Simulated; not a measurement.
# Al2LuSi2, PBE: a self-consistent calculation at fixed positions

Program: an electronic-structure code (development build), plane waves with its own PAW datasets. The cell is a known structure type with other elements put in, then strained and with its atoms displaced. It was generated, and needn't be a real material.

## Input

Lengths are in Å, energies in eV and positions fractional. Keys for the starting density, mixing and convergence are left out.

```yaml
crystal:
  lattice:
    - [4.078473, -0.078927, 0.02166]
    - [-2.107589, 3.634666, -0.060388]
    - [0.034443, -0.090995, 6.468752]
  atoms:
    - { symbol: Al, position: [0.328054, 0.672018, 0.636088] }
    - { symbol: Al, position: [0.682281, 0.351801, 0.356379] }
    - { symbol: Lu, position: [0.987801, 0.98419, 0.004594] }
    - { symbol: Si, position: [0.323901, 0.667582, 0.243467] }
    - { symbol: Si, position: [0.676661, 0.346528, 0.743878] }
kpoints:
  mp_grid: { grid: [5, 5, 3], shift: [0.0, 0.5, 0.5] }
magnetization:
  spin_polarized: false
scf:
  occupations: { method: fermi_dirac }
  lower_state_search: "off"
hamiltonian:
  pseudopotentials: { kind: paw }
  xc: pbe
basis:
  ecutwfc: 420
```

## Result

- Free energy: -17080.4723 eV per cell, -3416.0945 eV per atom (its zero depends on the PAW datasets)
- Energy extrapolated to zero smearing: -17080.4495 eV per cell
- Valence electrons: 39
- k-points at the start of the run: 38
- Spin: not polarised

Electrons near each atom are the smooth valence density's integral over a sphere (radii in Å: Al 1.40, Lu 1.40, Si 1.40). The spheres may overlap, only waves up to 11 Å⁻¹ are summed, and the values aren't ionic charges.

| Atom | Electrons |
|---|---|
| Al 1 | 2.25 |
| Al 2 | 2.27 |
| Lu 3 | 22.93 |
| Si 4 | 3.62 |
| Si 5 | 3.59 |

Long-wave Fourier components of the smooth valence density, as its integral over the cell times exp(-iG·r), in electrons:

| h k l | d, Å | Re | Im |
|---|---|---|---|
| 0 0 1 | 6.467 | 19.9 | -0.72 |
| 1 -1 0 | 3.605 | 16.1 | -0.56 |
| 0 1 0 | 3.592 | 16.0 | 2.04 |
| 1 0 0 | 3.489 | 16.4 | 1.46 |
| 0 0 2 | 3.233 | 14.8 | -1.28 |
| 1 -1 1 | 3.179 | 19.6 | -0.76 |
| 0 1 -1 | 3.178 | 16.6 | 2.36 |
| 1 -1 -1 | 3.119 | 16.6 | 0.12 |
| 0 1 1 | 3.104 | 19.2 | 1.25 |
| 1 0 -1 | 3.077 | 19.0 | 1.78 |
| 1 0 1 | 3.064 | 16.2 | 0.74 |
| 0 1 -2 | 2.437 | 15.2 | 2.27 |
| 1 -1 2 | 2.434 | 15.5 | -1.12 |
| 1 -1 -2 | 2.380 | 15.0 | 0.49 |

This state isn't known to be the ground state.
